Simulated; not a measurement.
# CuTm, r2SCAN: a self-consistent calculation at fixed positions

Program: an electronic-structure code (development build), plane waves with its own PAW datasets. The cell is a known structure type with other elements put in, at an estimated volume. It was generated, and needn't be a real material.

## Input

Lengths are in Å, energies in eV and positions fractional. Keys for the starting density, mixing and convergence are left out.

```yaml
crystal:
  lattice:
    - [3.368479, 0.0, 0.0]
    - [0.0, 3.368479, 0.0]
    - [0.0, 0.0, 3.408429]
  atoms:
    - { symbol: Cu, position: [0.0, 0.0, 0.0] }
    - { symbol: Tm, position: [0.5, 0.5, 0.5] }
kpoints:
  mp_grid: { grid: [5, 5, 5], shift: [0.0, 0.0, 0.5] }
magnetization:
  spin_polarized: false
scf:
  occupations: { method: fermi_dirac }
  lower_state_search: "off"
hamiltonian:
  pseudopotentials: { kind: paw }
  xc: r2scan
basis:
  ecutwfc: 500
```

## Result

- Free energy: -19553.5963 eV per cell, -9776.7982 eV per atom (its zero depends on the PAW datasets)
- Energy extrapolated to zero smearing: -19553.4576 eV per cell
- Valence electrons: 42
- k-points at the start of the run: 18
- Spin: not polarised

Electrons near each atom are the smooth valence density's integral over a sphere (radii in Å: Cu 1.40, Tm 1.40). The spheres may overlap, only waves up to 11 Å⁻¹ are summed, and the values aren't ionic charges.

| Atom | Electrons |
|---|---|
| Cu 1 | 18.52 |
| Tm 2 | 20.91 |

Long-wave Fourier components of the smooth valence density, as its integral over the cell times exp(-iG·r), in electrons:

| h k l | d, Å | Re | Im |
|---|---|---|---|
| 0 0 1 | 3.408 | -1.44 | 0.00 |
| 0 1 0 | 3.369 | -1.43 | 0.00 |
| 1 0 0 | 3.369 | -1.43 | 0.00 |
| 0 1 1 | 2.396 | 26.5 | 0.00 |
| 0 1 -1 | 2.396 | 26.5 | 0.00 |
| 1 0 1 | 2.396 | 26.5 | 0.00 |
| 1 0 -1 | 2.396 | 26.5 | 0.00 |
| 1 1 0 | 2.382 | 26.4 | 0.00 |
| 1 -1 0 | 2.382 | 26.4 | 0.00 |
| 1 1 1 | 1.952 | -0.35 | 0.00 |
| 1 1 -1 | 1.952 | -0.35 | 0.00 |
| 1 -1 1 | 1.952 | -0.35 | 0.00 |
| 1 -1 -1 | 1.952 | -0.35 | 0.00 |
| 0 0 2 | 1.704 | 19.6 | 0.00 |

This state isn't known to be the ground state.
